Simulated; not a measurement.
# La2Fe2As2O2, r2SCAN: a self-consistent calculation at fixed positions

Program: an electronic-structure code (development build), plane waves with its own PAW datasets. The cell is a slab in vacuum. It was generated, and needn't be a real material.

## Input

Lengths are in Å, energies in eV and positions fractional. Keys for the starting density, mixing and convergence are left out.

```yaml
crystal:
  lattice:
    - [4.225799, 0.0, 0.0]
    - [0.087368, 9.582927, 0.0]
    - [0.0, 0.0, 12.384041]
  atoms:
    - { symbol: La, position: [0.248535, 0.267151, 0.197196] }
    - { symbol: La, position: [0.788892, 0.934142, 0.123347] }
    - { symbol: Fe, position: [0.309296, 0.620372, 0.216411], spin: 4.0 }
    - { symbol: Fe, position: [0.718384, 0.540996, 0.072314], spin: -4.0 }
    - { symbol: As, position: [0.245551, 0.669231, 0.030646] }
    - { symbol: As, position: [0.79126, 0.516562, 0.278605] }
    - { symbol: O, position: [0.256097, 0.060706, 0.079269] }
    - { symbol: O, position: [0.794971, 0.134297, 0.226524] }
kpoints:
  mp_grid: { grid: [4, 2, 1], shift: [0.0, 0.5, 0.0] }
magnetization:
  spin_polarized: true
scf:
  occupations: { method: fermi_dirac }
hamiltonian:
  pseudopotentials: { kind: paw }
  xc: r2scan
basis:
  ecutwfc: 500
```

## Result

- Free energy: -32372.0848 eV per cell, -4046.5106 eV per atom (its zero depends on the PAW datasets)
- Energy extrapolated to zero smearing: -32372.0797 eV per cell
- Valence electrons: 96
- k-points at the start of the run: 4
- Spin: collinear
- Total spin moment of the cell: about 0.0 μB

Electrons near each atom are the smooth valence density's integral over a sphere (radii in Å: La 1.40, Fe 1.40, As 1.40, O 0.95). The spheres may overlap, only waves up to 11 Å⁻¹ are summed, and the values aren't ionic charges. The spin moments are the program's own, from other spheres that don't overlap.

| Atom | Electrons | Spin moment, μB |
|---|---|---|
| La 1 | 8.10 | 0.00 |
| La 2 | 8.12 | 0.00 |
| Fe 3 | 15.43 | 2.97 |
| Fe 4 | 15.25 | -3.06 |
| As 5 | 14.17 | 0.02 |
| As 6 | 14.14 | -0.01 |
| O 7 | 5.60 | 0.00 |
| O 8 | 5.64 | 0.00 |

Long-wave Fourier components of the smooth valence density, as the integral over the cell of the density times exp(-iG·r), in electrons:

| h k l | d, Å | Re | Im |
|---|---|---|---|
| 0 0 1 | 12.384 | 45.7 | -64.7 |
| 0 1 0 | 9.583 | -30.1 | 16.2 |
| 0 1 1 | 7.579 | -4.34 | 35.2 |
| 0 1 -1 | 7.579 | -12.7 | -6.35 |
| 0 0 2 | 6.192 | -13.2 | -37.6 |
| 0 1 2 | 5.201 | 13.4 | 12.4 |
| 0 1 -2 | 5.201 | 1.33 | 10.6 |
| 0 2 0 | 4.792 | 19.9 | -37.0 |
| 0 2 1 | 4.469 | -16.7 | -34.1 |
| 0 2 -1 | 4.469 | 29.7 | -4.01 |
| 1 0 0 | 4.226 | -1.19 | -0.18 |
| 0 0 3 | 4.128 | -0.37 | -0.22 |
| 1 0 1 | 3.999 | 1.37 | -6.51 |
| 1 0 -1 | 3.999 | -6.39 | -7.11 |

This state isn't known to be the ground state.
